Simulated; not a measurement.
# SnCoS4Cu2, PBE +U: a self-consistent calculation at fixed positions

Program: an electronic-structure code (development build), plane waves with its own PAW datasets. The cell is a crystal's, with a point defect. It was generated, and needn't be a real material.

## Input

Lengths are in Å, energies in eV and positions fractional. Keys for the starting density, mixing and convergence are left out.

```yaml
crystal:
  lattice:
    - [-0.119821, 5.385701, 0.027764]
    - [5.362583, -0.119821, 0.022092]
    - [2.599294, 2.605182, -5.429698]
  atoms:
    - { symbol: Sn, position: [0.491886, 0.496375, 0.01512] }
    - { symbol: Co, position: [0.982381, 0.048201, 0.974915], spin: 3.0 }
    - { symbol: S, position: [0.333905, 0.407531, 0.744804] }
    - { symbol: S, position: [0.621572, 0.054067, 0.298328] }
    - { symbol: S, position: [0.873245, 0.943684, 0.710739] }
    - { symbol: Cu, position: [0.124167, 0.605442, 0.257422], spin: 1.0 }
    - { symbol: Cu, position: [0.761544, 0.26757, 0.468389], spin: 1.0 }
    - { symbol: S, position: [0.253996, 0.719012, 0.493292] }
kpoints:
  mp_grid: { grid: [4, 4, 4], shift: [0.5, 0.5, 0.0] }
magnetization:
  spin_polarized: true
scf:
  occupations: { method: fermi_dirac }
  lower_state_search: "off"
hamiltonian:
  pseudopotentials: { kind: paw }
  xc: pbe
  hubbard:
    projectors: all-electron-ortho-atomic
    sites:
      - { species: Co, l: d, u_eff: 2.07 }
      - { species: Cu, l: d, u_eff: 6.09 }
total_charge: 1
basis:
  ecutwfc: 420
```

## Result

- Free energy: -28012.0893 eV per cell, -3501.5112 eV per atom (its zero depends on the PAW datasets)
- Energy extrapolated to zero smearing: -28012.0259 eV per cell
- Valence electrons: 92
- k-points at the start of the run: 32
- Spin: collinear
- Total spin moment of the cell: about 2.0 μB

Electrons near each atom are the smooth valence density's integral over a sphere (radii in Å: Sn 1.40, Co 1.39, S 1.32, Cu 1.40). The spheres may overlap, only waves up to 11 Å⁻¹ are summed, and the values aren't ionic charges. The spin moments are the program's own, from other spheres that don't overlap.

| Atom | Electrons | Spin moment, μB |
|---|---|---|
| Sn 1 | 12.24 | 0.00 |
| Co 2 | 16.51 | 1.81 |
| S 3 | 5.55 | 0.00 |
| S 4 | 5.42 | -0.01 |
| S 5 | 5.32 | 0.02 |
| Cu 6 | 18.87 | 0.00 |
| Cu 7 | 18.88 | 0.00 |
| S 8 | 5.47 | -0.02 |

Long-wave Fourier components of the smooth valence density, as its integral over the cell times exp(-iG·r), in electrons:

| h k l | d, Å | Re | Im |
|---|---|---|---|
| 0 0 1 | 5.454 | 1.44 | -14.9 |
| 1 0 0 | 4.846 | 14.9 | 4.21 |
| 0 1 0 | 4.826 | -8.21 | -9.25 |
| 1 0 1 | 4.806 | -3.18 | -17.4 |
| 0 1 1 | 4.793 | 11.8 | 21.0 |
| 1 -1 0 | 3.885 | -9.66 | 12.7 |
| 1 1 1 | 3.715 | 16.4 | 0.53 |
| 1 -1 -1 | 3.166 | 38.3 | -21.6 |
| 1 -1 1 | 3.162 | 37.6 | 31.0 |
| 1 1 0 | 3.090 | 35.7 | 18.3 |
| 1 1 2 | 3.052 | 38.1 | -18.2 |
| 1 0 -1 | 3.028 | 8.64 | -5.77 |
| 0 1 -1 | 3.021 | -1.44 | -4.96 |
| 1 0 2 | 2.998 | -9.50 | 26.2 |

This state isn't known to be the ground state.
